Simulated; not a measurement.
# Bi6Mg6Ba3, RPBE: a self-consistent calculation at fixed positions

Program: an electronic-structure code (development build), plane waves with its own PAW datasets. The cell is a slab in vacuum. It was generated, and needn't be a real material.

## Input

Lengths are in Å, energies in eV and positions fractional. Keys for the starting density, mixing and convergence are left out.

```yaml
crystal:
  lattice:
    - [4.848706, 0.0, 0.0]
    - [-2.92538, 9.145461, 0.0]
    - [0.0, 0.0, 27.0463834]
  atoms:
    - { symbol: Bi, position: [0.644359, 0.094786, 0.40669998] }
    - { symbol: Bi, position: [0.035831, 0.866991, 0.54494507] }
    - { symbol: Bi, position: [0.407028, 0.652074, 0.68572508] }
    - { symbol: Bi, position: [0.900223, 0.595785, 0.37598132] }
    - { symbol: Bi, position: [0.283306, 0.385328, 0.5165591] }
    - { symbol: Bi, position: [0.658865, 0.167063, 0.66307508] }
    - { symbol: Mg, position: [0.404094, 0.586898, 0.31427492] }
    - { symbol: Mg, position: [0.800257, 0.368233, 0.45686181] }
    - { symbol: Mg, position: [0.164162, 0.159146, 0.59761293] }
    - { symbol: Mg, position: [0.777294, 0.316424, 0.32683643] }
    - { symbol: Mg, position: [0.159267, 0.097899, 0.46520368] }
    - { symbol: Mg, position: [0.525361, 0.877681, 0.60677942] }
    - { symbol: Ba, position: [0.084789, 0.955451, 0.32339931] }
    - { symbol: Ba, position: [0.467419, 0.736364, 0.4607488] }
    - { symbol: Ba, position: [0.835133, 0.513758, 0.60317473] }
kpoints:
  mp_grid: { grid: [4, 2, 1], shift: [0.0, 0.5, 0.0] }
magnetization:
  spin_polarized: false
scf:
  occupations: { method: fermi_dirac, width: 0.04 }
  lower_state_search: "off"
hamiltonian:
  pseudopotentials: { kind: paw }
  xc: rpbe
efield:
  axis: 3
  dipole_correction: true
basis:
  ecutwfc: 420
```

## Result

- Free energy: -103913.1471 eV per cell, -6927.5431 eV per atom (its zero depends on the PAW datasets)
- Energy extrapolated to zero smearing: -103913.1064 eV per cell
- Valence electrons: 180
- k-points at the start of the run: 4
- Spin: not polarised

Electrons near each atom are the smooth valence density's integral over a sphere (radii in Å: Bi 1.40, Mg 1.40, Ba 1.40). The spheres may overlap, only waves up to 11 Å⁻¹ are summed, and the values aren't ionic charges.

| Atom | Electrons |
|---|---|
| Bi 1 | 13.05 |
| Bi 2 | 13.00 |
| Bi 3 | 12.77 |
| Bi 4 | 13.01 |
| Bi 5 | 13.02 |
| Bi 6 | 12.83 |
| Mg 7 | 8.75 |
| Mg 8 | 8.88 |
| Mg 9 | 8.81 |
| Mg 10 | 8.75 |
| Mg 11 | 8.85 |
| Mg 12 | 8.83 |
| Ba 13 | 7.34 |
| Ba 14 | 7.38 |
| Ba 15 | 7.38 |

Long-wave Fourier components of the smooth valence density, as the integral over the cell of the density times exp(-iG·r), in electrons:

| h k l | d, Å | Re | Im |
|---|---|---|---|
| 0 0 1 | 27.046 | -131 | -2.67 |
| 0 0 2 | 13.523 | 31.1 | 2.24 |
| 0 1 0 | 9.146 | -2.03 | -5.35 |
| 0 0 3 | 9.015 | 32.5 | 0.32 |
| 0 1 1 | 8.664 | -5.38 | 15.0 |
| 0 1 -1 | 8.664 | 0.35 | -0.17 |
| 0 1 2 | 7.576 | 12.7 | -19.7 |
| 0 1 -2 | 7.576 | 5.40 | 0.68 |
| 0 0 4 | 6.762 | -25.9 | -1.22 |
| 0 1 3 | 6.420 | -10.7 | 12.1 |
| 0 1 -3 | 6.420 | -1.20 | 0.79 |
| 0 1 4 | 5.437 | 2.02 | 2.46 |
| 0 1 -4 | 5.437 | -16.7 | -3.97 |
| 0 0 5 | 5.409 | -10.1 | -1.95 |

This state isn't known to be the ground state.
